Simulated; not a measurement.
# H6Se3Rh2C2O6, PBE: a self-consistent calculation at fixed positions

Program: an electronic-structure code (development build), plane waves with its own PAW datasets. The cell is a stack of two films. It was generated, and needn't be a real material.

## Input

Lengths are in Å, energies in eV and positions fractional. Keys for the starting density, mixing and convergence are left out.

```yaml
crystal:
  lattice:
    - [4.365612, -0.025287, 0.018514]
    - [-2.158868, -4.145652, 0.034096]
    - [0.059491, -0.147161, 13.778971]
  atoms:
    - { symbol: H, position: [0.913734, 0.170269, 0.082916] }
    - { symbol: H, position: [0.197659, 0.847853, 0.28593] }
    - { symbol: H, position: [0.575187, 0.546208, 0.497675] }
    - { symbol: H, position: [0.587181, 0.56131, 0.184097] }
    - { symbol: H, position: [0.873149, 0.197323, 0.384559] }
    - { symbol: H, position: [0.235037, 0.85428, 0.595144] }
    - { symbol: Se, position: [0.515537, 0.538521, 0.026064] }
    - { symbol: Se, position: [0.88681, 0.193359, 0.240526] }
    - { symbol: Se, position: [0.20033, 0.863153, 0.441625] }
    - { symbol: Rh, position: [0.005122, 0.425544, 0.768722] }
    - { symbol: Rh, position: [0.727229, 0.83815, 0.92452] }
    - { symbol: C, position: [0.348255, 0.129284, 0.860346] }
    - { symbol: C, position: [0.658599, 0.745917, 0.700949] }
    - { symbol: O, position: [0.539019, 0.200945, 0.756554] }
    - { symbol: O, position: [0.457685, 0.097709, 0.944178] }
    - { symbol: O, position: [0.065454, 0.132011, 0.841638] }
    - { symbol: O, position: [0.501507, 0.701337, 0.77283] }
    - { symbol: O, position: [0.936442, 0.582596, 0.905013] }
    - { symbol: O, position: [0.946891, 0.754363, 0.696085] }
kpoints:
  mp_grid: { grid: [5, 4, 2], shift: [0.5, 0.0, 0.5] }
magnetization:
  spin_polarized: false
scf:
  occupations: { method: fermi_dirac }
  lower_state_search: "off"
hamiltonian:
  pseudopotentials: { kind: paw }
  xc: pbe
basis:
  ecutwfc: 420
```

## Result

- Free energy: -33186.2944 eV per cell, -1746.6471 eV per atom (its zero depends on the PAW datasets)
- Energy extrapolated to zero smearing: -33186.1696 eV per cell
- Valence electrons: 132
- k-points at the start of the run: 20
- Spin: not polarised

Electrons near each atom are the smooth valence density's integral over a sphere (radii in Å: H 0.66, Se 1.40, Rh 1.40, C 1.06, O 0.95). The spheres may overlap, only waves up to 11 Å⁻¹ are summed, and the values aren't ionic charges.

| Atom | Electrons |
|---|---|
| H 1 | 0.47 |
| H 2 | 0.43 |
| H 3 | 0.41 |
| H 4 | 0.44 |
| H 5 | 0.47 |
| H 6 | 0.44 |
| Se 7 | 15.96 |
| Se 8 | 14.57 |
| Se 9 | 14.55 |
| Rh 10 | 17.36 |
| Rh 11 | 17.82 |
| C 12 | 5.33 |
| C 13 | 5.79 |
| O 14 | 5.74 |
| O 15 | 5.94 |
| O 16 | 6.25 |
| O 17 | 6.20 |
| O 18 | 5.67 |
| O 19 | 6.02 |

Long-wave Fourier components of the smooth valence density, as its integral over the cell times exp(-iG·r), in electrons:

| h k l | d, Å | Re | Im |
|---|---|---|---|
| 0 0 1 | 13.776 | 31.0 | 32.0 |
| 0 0 2 | 6.888 | -10.1 | 32.4 |
| 0 0 3 | 4.592 | -2.07 | -6.61 |
| 0 1 0 | 4.157 | 0.78 | 8.15 |
| 0 1 1 | 4.003 | -22.2 | -14.4 |
| 0 1 -1 | 3.957 | -1.12 | 5.90 |
| 1 0 0 | 3.883 | 8.05 | 11.4 |
| 1 -1 0 | 3.847 | 1.99 | 5.85 |
| 1 0 1 | 3.755 | -18.5 | 20.2 |
| 1 0 -1 | 3.721 | -12.8 | 21.1 |
| 1 -1 -1 | 3.708 | 15.9 | 13.1 |
| 1 -1 1 | 3.703 | 26.3 | 16.5 |
| 0 1 2 | 3.593 | -0.65 | 40.2 |
| 0 1 -2 | 3.527 | 9.11 | 12.1 |

This state isn't known to be the ground state.
